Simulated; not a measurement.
# KO4H8, PBEsol: a self-consistent calculation at fixed positions

Program: an electronic-structure code (development build), plane waves with its own PAW datasets. The system is an isolated atom, molecule or cluster in a periodic box.

## Input

Lengths are in Å, energies in eV and positions fractional. Keys for the starting density, mixing and convergence are left out.

```yaml
crystal:
  lattice:
    - [12.91959, 0.0, 0.0]
    - [0.0, 12.529895, 0.0]
    - [0.0, 0.0, 12.596269]
  atoms:
    - { symbol: K, position: [0.473124152, 0.447608355, 0.474082991] }
    - { symbol: O, position: [0.440242928, 0.375196467, 0.653503477] }
    - { symbol: H, position: [0.487166697, 0.340188448, 0.696740083] }
    - { symbol: H, position: [0.378019805, 0.387067664, 0.694579993] }
    - { symbol: O, position: [0.46511022, 0.650607366, 0.473213996] }
    - { symbol: H, position: [0.504350434, 0.695133656, 0.51708624] }
    - { symbol: H, position: [0.41496013, 0.693617971, 0.434406471] }
    - { symbol: O, position: [0.345659186, 0.376297715, 0.344126827] }
    - { symbol: H, position: [0.333807952, 0.304866344, 0.330386522] }
    - { symbol: H, position: [0.295670642, 0.417416953, 0.303259917] }
    - { symbol: O, position: [0.654915442, 0.396906066, 0.413478107] }
    - { symbol: H, position: [0.704329358, 0.353871641, 0.457525329] }
    - { symbol: H, position: [0.688314849, 0.412641659, 0.343876616] }
kpoints:
  mp_grid: { grid: [1, 1, 1], shift: [0.0, 0.0, 0.0] }
magnetization:
  spin_polarized: false
scf:
  occupations: { method: fermi_dirac }
  lower_state_search: "off"
hamiltonian:
  pseudopotentials: { kind: paw }
  xc: pbesol
basis:
  ecutwfc: 420
```

## Result

- Free energy: -3884.8605 eV per cell, -298.8354 eV per atom (its zero depends on the PAW datasets)
- Energy extrapolated to zero smearing: -3884.7901 eV per cell
- Valence electrons: 41
- k-points at the start of the run: 1
- Spin: not polarised

Electrons near each atom are the smooth valence density's integral over a sphere (radii in Å: K 1.40, O 0.95, H 0.66). The spheres may overlap, only waves up to 11 Å⁻¹ are summed, and the values aren't ionic charges.

| Atom | Electrons |
|---|---|
| K 1 | 7.90 |
| O 2 | 6.02 |
| H 3 | 1.16 |
| H 4 | 1.04 |
| O 5 | 6.00 |
| H 6 | 1.13 |
| H 7 | 1.02 |
| O 8 | 6.01 |
| H 9 | 1.16 |
| H 10 | 1.03 |
| O 11 | 5.91 |
| H 12 | 0.95 |
| H 13 | 0.97 |

Long-wave Fourier components of the smooth valence density, as its integral over the cell times exp(-iG·r), in electrons:

| h k l | d, Å | Re | Im |
|---|---|---|---|
| 1 0 0 | 12.920 | -31.2 | -5.99 |
| 0 0 1 | 12.596 | -30.7 | -6.75 |
| 0 1 0 | 12.530 | -29.1 | -12.1 |
| 1 0 1 | 9.019 | 24.0 | 4.47 |
| 1 0 -1 | 9.019 | 24.5 | 0.34 |
| 1 1 0 | 8.995 | 20.7 | 10.3 |
| 1 -1 0 | 8.995 | 23.8 | -3.13 |
| 0 1 1 | 8.883 | 20.4 | 11.1 |
| 0 1 -1 | 8.883 | 23.8 | 0.91 |
| 1 1 1 | 7.320 | -19.7 | -5.74 |
| 1 1 -1 | 7.320 | -17.1 | -2.01 |
| 1 -1 1 | 7.320 | -15.8 | -0.23 |
| 1 -1 -1 | 7.320 | -17.5 | 2.95 |
| 2 0 0 | 6.460 | 12.3 | 10.6 |

This state isn't known to be the ground state.
